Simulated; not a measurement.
# Cr2O10As2, r2SCAN: a self-consistent calculation at fixed positions

Program: an electronic-structure code (development build), plane waves with its own PAW datasets. The cell is a known structure type with other elements put in, at an estimated volume. It was generated, and needn't be a real material.

## Input

Lengths are in Å, energies in eV and positions fractional. Keys for the starting density, mixing and convergence are left out.

```yaml
crystal:
  lattice:
    - [6.32152612, 0.0, 0.0]
    - [0.0, 6.32152612, 0.0]
    - [0.0, 0.0, 4.07190452]
  atoms:
    - { symbol: Cr, position: [0.25, 0.25, 0.7819] }
    - { symbol: Cr, position: [0.75, 0.75, 0.2181] }
    - { symbol: O, position: [0.25, 0.25, 0.2036] }
    - { symbol: O, position: [0.75, 0.75, 0.7964] }
    - { symbol: As, position: [0.25, 0.75, 0.5] }
    - { symbol: As, position: [0.75, 0.25, 0.5] }
    - { symbol: O, position: [0.75, 0.4446, 0.2877] }
    - { symbol: O, position: [0.0554, 0.75, 0.2877] }
    - { symbol: O, position: [0.75, 0.0554, 0.2877] }
    - { symbol: O, position: [0.4446, 0.75, 0.2877] }
    - { symbol: O, position: [0.25, 0.5554, 0.7123] }
    - { symbol: O, position: [0.5554, 0.25, 0.7123] }
    - { symbol: O, position: [0.25, 0.9446, 0.7123] }
    - { symbol: O, position: [0.9446, 0.25, 0.7123] }
kpoints:
  mp_grid: { grid: [3, 3, 5], shift: [0.0, 0.0, 0.5] }
magnetization:
  spin_polarized: false
scf:
  occupations: { method: fermi_dirac, width: 0.0132 }
  lower_state_search: "off"
hamiltonian:
  pseudopotentials: { kind: paw }
  xc: r2scan
basis:
  ecutwfc: 500
```

## Result

- Free energy: -22165.4589 eV per cell, -1583.2471 eV per atom (its zero depends on the PAW datasets)
- Energy extrapolated to zero smearing: -22165.4561 eV per cell
- Valence electrons: 118
- k-points at the start of the run: 9
- Spin: not polarised

Electrons near each atom are the smooth valence density's integral over a sphere (radii in Å: Cr 1.40, O 0.95, As 1.40). The spheres may overlap, only waves up to 11 Å⁻¹ are summed, and the values aren't ionic charges.

| Atom | Electrons |
|---|---|
| Cr 1 | 14.27 |
| Cr 2 | 14.27 |
| O 3 | 5.54 |
| O 4 | 5.54 |
| As 5 | 20.21 |
| As 6 | 20.21 |
| O 7 | 6.08 |
| O 8 | 6.08 |
| O 9 | 6.08 |
| O 10 | 6.08 |
| O 11 | 6.08 |
| O 12 | 6.08 |
| O 13 | 6.08 |
| O 14 | 6.08 |

Long-wave Fourier components of the smooth valence density, as its integral over the cell times exp(-iG·r), in electrons:

| h k l | d, Å | Re | Im |
|---|---|---|---|
| 1 1 0 | 4.470 | 5.75 | 0.00 |
| 1 -1 0 | 4.470 | -5.75 | 0.00 |
| 0 0 1 | 4.072 | -25.2 | 0.00 |
| 0 1 1 | 3.423 | 22.6 | 0.00 |
| 0 1 -1 | 3.423 | -22.6 | 0.00 |
| 1 0 1 | 3.423 | 22.6 | 0.00 |
| 1 0 -1 | 3.423 | -22.6 | 0.00 |
| 0 2 0 | 3.161 | -52.0 | 0.00 |
| 2 0 0 | 3.161 | -52.0 | 0.00 |
| 1 1 1 | 3.010 | -28.8 | 0.00 |
| 1 1 -1 | 3.010 | -28.8 | 0.00 |
| 1 -1 1 | 3.010 | 28.8 | 0.00 |
| 1 -1 -1 | 3.010 | 28.8 | 0.00 |
| 0 2 1 | 2.497 | 12.6 | 0.00 |

This state isn't known to be the ground state.
